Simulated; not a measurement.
# HgInLi2Ir6, a composed functional: a self-consistent calculation at fixed positions

Program: an electronic-structure code (development build), plane waves with its own PAW datasets. The cell is a stack of two films. It was generated, and needn't be a real material.

## Input

Lengths are in Å, energies in eV and positions fractional. Keys for the starting density, mixing and convergence are left out.

```yaml
crystal:
  lattice:
    - [5.087024, -0.032447, -0.010141]
    - [-1.796176, 3.855591, -0.034104]
    - [-0.018547, -0.091461, 9.255875]
  atoms:
    - { symbol: Hg, position: [0.148679, 0.281483, 0.220186], spin: 0.0 }
    - { symbol: In, position: [0.686897, 0.589623, 0.08189], spin: 0.0 }
    - { symbol: Li, position: [0.254755, 0.016565, 0.578238], spin: 0.0 }
    - { symbol: Li, position: [0.095389, 0.965837, 0.944013], spin: 0.0 }
    - { symbol: Ir, position: [0.388421, 0.639797, 0.423963], spin: 1.0 }
    - { symbol: Ir, position: [0.205705, 0.49381, 0.736529], spin: 1.0 }
    - { symbol: Ir, position: [0.800433, 0.07659, 0.528485], spin: 1.0 }
    - { symbol: Ir, position: [0.693682, 0.057423, 0.848611], spin: 1.0 }
    - { symbol: Ir, position: [0.957687, 0.723354, 0.347353], spin: 1.0 }
    - { symbol: Ir, position: [0.751358, 0.651582, 0.669147], spin: 1.0 }
kpoints:
  mp_grid: { grid: [4, 5, 2], shift: [0.5, 0.0, 0.0] }
magnetization:
  spin_polarized: true
scf:
  occupations: { method: fermi_dirac }
hamiltonian:
  pseudopotentials: { kind: paw }
  xc: { exchange: r2scan, correlation: pbe }
basis:
  ecutwfc: 500
```

## Result

- Free energy: -91520.5447 eV per cell, -9152.0545 eV per atom (its zero depends on the PAW datasets)
- Energy extrapolated to zero smearing: -91520.4006 eV per cell
- Valence electrons: 141
- k-points at the start of the run: 20
- Spin: collinear, with every site's spin moment under 0.01 μB

Electrons near each atom are the smooth valence density's integral over a sphere (radii in Å: Hg 1.40, In 1.40, Li 1.40, Ir 1.40). The spheres may overlap, only waves up to 11 Å⁻¹ are summed, and the values aren't ionic charges.

| Atom | Electrons |
|---|---|
| Hg 1 | 18.97 |
| In 2 | 11.41 |
| Li 3 | 3.50 |
| Li 4 | 2.99 |
| Ir 5 | 16.29 |
| Ir 6 | 15.86 |
| Ir 7 | 16.52 |
| Ir 8 | 15.89 |
| Ir 9 | 16.16 |
| Ir 10 | 16.37 |

Long-wave Fourier components of the smooth valence density, as its integral over the cell times exp(-iG·r), in electrons:

| h k l | d, Å | Re | Im |
|---|---|---|---|
| 0 0 1 | 9.255 | -24.7 | 3.09 |
| 0 0 2 | 4.627 | -15.8 | 3.12 |
| 1 0 0 | 4.597 | 13.5 | 13.2 |
| 1 0 -1 | 4.137 | 13.2 | 12.9 |
| 1 0 1 | 4.098 | -22.8 | -9.82 |
| 1 -1 0 | 3.877 | 17.1 | 28.0 |
| 0 1 0 | 3.844 | -13.0 | 11.4 |
| 1 -1 1 | 3.588 | -7.52 | -23.4 |
| 0 1 -1 | 3.575 | 2.76 | -20.3 |
| 1 -1 -1 | 3.563 | 10.9 | 4.95 |
| 0 1 1 | 3.525 | -0.29 | -7.73 |
| 1 0 -2 | 3.281 | -20.7 | 19.2 |
| 1 0 2 | 3.242 | -8.81 | 16.3 |
| 0 0 3 | 3.085 | -3.17 | -8.21 |

This state isn't known to be the ground state.
